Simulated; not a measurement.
# Ti2S6Ba2, a composed functional: a self-consistent calculation at fixed positions

Program: an electronic-structure code (development build), plane waves with its own PAW datasets. The cell is a slab in vacuum. It was generated, and needn't be a real material.

## Input

Lengths are in Å, energies in eV and positions fractional. Keys for the starting density, mixing and convergence are left out.

```yaml
crystal:
  lattice:
    - [6.750854, 0.0, 0.0]
    - [-3.330734, -5.77669, 0.0]
    - [0.0, 0.0, 14.09752]
  atoms:
    - { symbol: Ti, position: [0.999013, 0.000364, 0.3532], spin: 1.0 }
    - { symbol: Ti, position: [0.995668, 0.991377, 0.153721], spin: 1.0 }
    - { symbol: S, position: [0.33523, 0.172082, 0.050943], spin: 0.0 }
    - { symbol: S, position: [0.163028, 0.837594, 0.253762], spin: 0.0 }
    - { symbol: S, position: [0.828756, 0.677192, 0.052079], spin: 0.0 }
    - { symbol: S, position: [0.671684, 0.84286, 0.253687], spin: 0.0 }
    - { symbol: S, position: [0.829351, 0.159406, 0.054006], spin: 0.0 }
    - { symbol: S, position: [0.161947, 0.332386, 0.255301], spin: 0.0 }
    - { symbol: Ba, position: [0.655317, 0.328942, 0.257884], spin: 0.0 }
    - { symbol: Ba, position: [0.331176, 0.670337, 0.051471], spin: 0.0 }
kpoints:
  mp_grid: { grid: [3, 3, 1], shift: [0.5, 0.5, 0.0] }
magnetization:
  spin_polarized: true
scf:
  occupations: { method: fermi_dirac }
hamiltonian:
  pseudopotentials: { kind: paw }
  xc:
    exchange: { pbe: { weight: 1.0, kappa: 1.14, mu: 0.1995 } }
    correlation: lda
basis:
  ecutwfc: 420
```

## Result

- Free energy: -22547.4773 eV per cell, -2254.7477 eV per atom (its zero depends on the PAW datasets)
- Energy extrapolated to zero smearing: -22547.3793 eV per cell
- Valence electrons: 80
- k-points at the start of the run: 5
- Spin: collinear
- Total spin moment of the cell: about 1.0 μB

Electrons near each atom are the smooth valence density's integral over a sphere (radii in Å: Ti 1.40, S 1.32, Ba 1.40). The spheres may overlap, only waves up to 11 Å⁻¹ are summed, and the values aren't ionic charges. The spin moments are the program's own, from other spheres that don't overlap.

| Atom | Electrons | Spin moment, μB |
|---|---|---|
| Ti 1 | 10.93 | 0.59 |
| Ti 2 | 11.28 | 0.03 |
| S 3 | 5.22 | 0.00 |
| S 4 | 5.45 | -0.01 |
| S 5 | 5.27 | 0.00 |
| S 6 | 5.44 | -0.01 |
| S 7 | 5.24 | -0.01 |
| S 8 | 5.41 | -0.01 |
| Ba 9 | 7.33 | 0.00 |
| Ba 10 | 7.31 | 0.00 |

Long-wave Fourier components of the smooth valence density, as its integral over the cell times exp(-iG·r), in electrons:

| h k l | d, Å | Re | Im |
|---|---|---|---|
| 0 0 1 | 14.098 | 24.3 | -54.3 |
| 0 0 2 | 7.049 | -11.6 | -12.6 |
| 1 0 0 | 5.848 | 18.0 | 0.45 |
| 1 -1 0 | 5.809 | 18.9 | -0.15 |
| 0 1 0 | 5.777 | 19.3 | 0.35 |
| 1 0 1 | 5.402 | 0.11 | -16.0 |
| 1 0 -1 | 5.402 | -2.68 | 13.4 |
| 1 -1 1 | 5.371 | -1.92 | -13.6 |
| 1 -1 -1 | 5.371 | 0.45 | 16.6 |
| 0 1 1 | 5.345 | -1.49 | -13.3 |
| 0 1 -1 | 5.345 | 0.30 | 17.6 |
| 0 0 3 | 4.699 | 12.7 | -2.37 |
| 1 0 2 | 4.501 | -6.47 | -1.90 |
| 1 0 -2 | 4.501 | -5.25 | -3.10 |

This state isn't known to be the ground state.
